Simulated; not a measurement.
# B2Pd, PBE with spin-orbit coupling: a self-consistent calculation at fixed positions

Program: an electronic-structure code (development build), plane waves with its own PAW datasets. The cell is a known structure type with other elements put in, at an estimated volume. It was generated, and needn't be a real material.

## Input

Lengths are in Å, energies in eV and positions fractional. Keys for the starting density, mixing and convergence are left out.

```yaml
crystal:
  lattice:
    - [3.01073479, 0.0, 0.0]
    - [-1.50536689, 2.60737329, 0.0]
    - [0.0, 0.0, 3.37509165]
  atoms:
    - { symbol: B, position: [0.3333, 0.6667, 0.5] }
    - { symbol: B, position: [0.6666, 0.3333, 0.5] }
    - { symbol: Pd, position: [0.0, 0.0, 0.0], spin: 1, spin_axis: [0.0, 0.0, 1.0] }
kpoints:
  mp_grid: { grid: [7, 7, 5], shift: [0.0, 0.0, 0.5] }
magnetization:
  noncollinear: true
  spin_orbit: true
scf:
  occupations: { method: fermi_dirac, width: 0.1271 }
hamiltonian:
  pseudopotentials: { kind: paw_fr }
  xc: pbe
basis:
  ecutwfc: 420
```

## Result

- Free energy: -7285.7192 eV per cell, -2428.5731 eV per atom (its zero depends on the PAW datasets)
- Energy extrapolated to zero smearing: -7285.6698 eV per cell
- Valence electrons: 24
- k-points at the start of the run: 84
- Spin: spinor wavefunctions, with every site's spin moment under 0.01 μB

Electrons near each atom are the smooth valence density's integral over a sphere (radii in Å: B 1.15, Pd 1.40). The spheres may overlap, only waves up to 11 Å⁻¹ are summed, and the values aren't ionic charges.

| Atom | Electrons |
|---|---|
| B 1 | 3.33 |
| B 2 | 3.33 |
| Pd 3 | 17.56 |

Long-wave Fourier components of the smooth valence density, as its integral over the cell times exp(-iG·r), in electrons:

| h k l | d, Å | Re | Im |
|---|---|---|---|
| 0 0 1 | 3.375 | 9.31 | 0.00 |
| 0 1 0 | 2.607 | 9.17 | 0.00 |
| 1 0 0 | 2.607 | 9.17 | 0.00 |
| 1 -1 0 | 2.607 | 9.17 | 0.00 |
| 0 1 1 | 2.063 | 8.34 | 0.00 |
| 0 1 -1 | 2.063 | 8.34 | 0.00 |
| 1 0 1 | 2.063 | 8.34 | 0.00 |
| 1 0 -1 | 2.063 | 8.34 | 0.00 |
| 1 -1 1 | 2.063 | 8.34 | 0.00 |
| 1 -1 -1 | 2.063 | 8.34 | 0.00 |
| 0 0 2 | 1.688 | 6.17 | 0.00 |
| 1 1 0 | 1.505 | 4.26 | 0.00 |
| 1 -2 0 | 1.505 | 4.26 | 0.00 |
| 2 -1 0 | 1.505 | 4.26 | 0.00 |

This state isn't known to be the ground state.
